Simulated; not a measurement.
# PtGeHf, r2SCAN: a self-consistent calculation at fixed positions

Program: an electronic-structure code (development build), plane waves with its own PAW datasets. The cell is a known structure type with other elements put in, at an estimated volume. It was generated, and needn't be a real material.

## Input

Lengths are in Å, energies in eV and positions fractional. Keys for the starting density, mixing and convergence are left out.

```yaml
crystal:
  lattice:
    - [0.0, 2.978314, 2.978314]
    - [2.978314, 0.0, 2.978314]
    - [2.978314, 2.978314, 0.0]
  atoms:
    - { symbol: Pt, position: [0.5, 0.5, 0.5] }
    - { symbol: Ge, position: [0.0, 0.0, 0.0] }
    - { symbol: Hf, position: [0.25, 0.25, 0.25] }
kpoints:
  mp_grid: { grid: [5, 5, 5], shift: [0.0, 0.0, 0.0] }
magnetization:
  spin_polarized: false
scf:
  occupations: { method: fermi_dirac }
  lower_state_search: "off"
hamiltonian:
  pseudopotentials: { kind: paw }
  xc: r2scan
basis:
  ecutwfc: 500
```

## Result

- Free energy: -32573.4123 eV per cell, -10857.8041 eV per atom (its zero depends on the PAW datasets)
- Energy extrapolated to zero smearing: -32573.3949 eV per cell
- Valence electrons: 58
- k-points at the start of the run: 10
- Spin: not polarised

Electrons near each atom are the smooth valence density's integral over a sphere (radii in Å: Pt 1.40, Ge 1.40, Hf 1.40). The spheres may overlap, only waves up to 11 Å⁻¹ are summed, and the values aren't ionic charges.

| Atom | Electrons |
|---|---|
| Pt 1 | 17.30 |
| Ge 2 | 13.41 |
| Hf 3 | 24.60 |

Long-wave Fourier components of the smooth valence density, as the integral over the cell of the density times exp(-iG·r), in electrons:

| h k l | d, Å | Re | Im |
|---|---|---|---|
| 0 0 1 | 3.439 | -1.76 | -18.9 |
| 0 1 0 | 3.439 | -1.76 | -18.9 |
| 1 0 0 | 3.439 | -1.76 | -18.9 |
| 1 1 1 | 3.439 | -1.76 | 18.9 |
| 0 1 1 | 2.978 | 3.11 | 0.00 |
| 1 0 1 | 2.978 | 3.11 | 0.00 |
| 1 1 0 | 2.978 | 3.11 | 0.00 |
| 0 1 -1 | 2.106 | 27.4 | 0.00 |
| 1 0 -1 | 2.106 | 27.4 | 0.00 |
| 1 1 2 | 2.106 | 27.4 | 0.00 |
| 1 2 1 | 2.106 | 27.4 | 0.00 |
| 1 -1 0 | 2.106 | 27.4 | 0.00 |
| 2 1 1 | 2.106 | 27.4 | 0.00 |
| 0 1 2 | 1.796 | 1.48 | 10.5 |

This state isn't known to be the ground state.
